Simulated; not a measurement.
# CeSi2, PBE: a self-consistent calculation at fixed positions

Program: an electronic-structure code (development build), plane waves with its own PAW datasets. The cell is a known structure type with other elements put in, then strained and with its atoms displaced. It was generated, and needn't be a real material.

## Input

Lengths are in Å, energies in eV and positions fractional. Keys for the starting density, mixing and convergence are left out.

```yaml
crystal:
  lattice:
    - [1.930494, 3.373383, 0.045573]
    - [-1.987231, 3.40614, 0.032225]
    - [0.014915, 0.050193, 4.373458]
  atoms:
    - { symbol: Ce, position: [0.010809, 0.967338, 0.035505] }
    - { symbol: Si, position: [0.351825, 0.357353, 0.541327] }
    - { symbol: Si, position: [0.66932, 0.599994, 0.490785] }
kpoints:
  mp_grid: { grid: [5, 5, 4], shift: [0.0, 0.5, 0.5] }
magnetization:
  spin_polarized: false
scf:
  occupations: { method: fermi_dirac }
  lower_state_search: "off"
hamiltonian:
  pseudopotentials: { kind: paw }
  xc: pbe
basis:
  ecutwfc: 420
```

## Result

- Free energy: -7847.7171 eV per cell, -2615.9057 eV per atom (its zero depends on the PAW datasets)
- Energy extrapolated to zero smearing: -7847.6482 eV per cell
- Valence electrons: 20
- k-points at the start of the run: 50
- Spin: not polarised

Electrons near each atom are the smooth valence density's integral over a sphere (radii in Å: Ce 1.40, Si 1.40). The spheres may overlap, only waves up to 11 Å⁻¹ are summed, and the values aren't ionic charges.

| Atom | Electrons |
|---|---|
| Ce 1 | 9.41 |
| Si 2 | 3.95 |
| Si 3 | 3.96 |

Long-wave Fourier components of the smooth valence density, as its integral over the cell times exp(-iG·r), in electrons:

| h k l | d, Å | Re | Im |
|---|---|---|---|
| 0 0 1 | 4.372 | 2.79 | -1.21 |
| 0 1 0 | 3.417 | 3.21 | 0.84 |
| 1 1 0 | 3.389 | 5.00 | 0.73 |
| 1 0 0 | 3.367 | 3.80 | -0.26 |
| 1 1 1 | 2.709 | 3.63 | -0.32 |
| 0 1 1 | 2.699 | 5.05 | -0.03 |
| 1 0 1 | 2.691 | 4.59 | -1.24 |
| 0 1 -1 | 2.685 | 4.27 | 1.75 |
| 1 1 -1 | 2.649 | 3.69 | 1.32 |
| 1 0 -1 | 2.645 | 4.08 | 0.57 |
| 0 0 2 | 2.186 | 2.25 | -0.96 |
| 1 2 0 | 1.971 | 1.27 | 0.46 |
| 1 -1 0 | 1.959 | 1.33 | -0.37 |
| 2 1 0 | 1.943 | 1.18 | 0.09 |

This state isn't known to be the ground state.
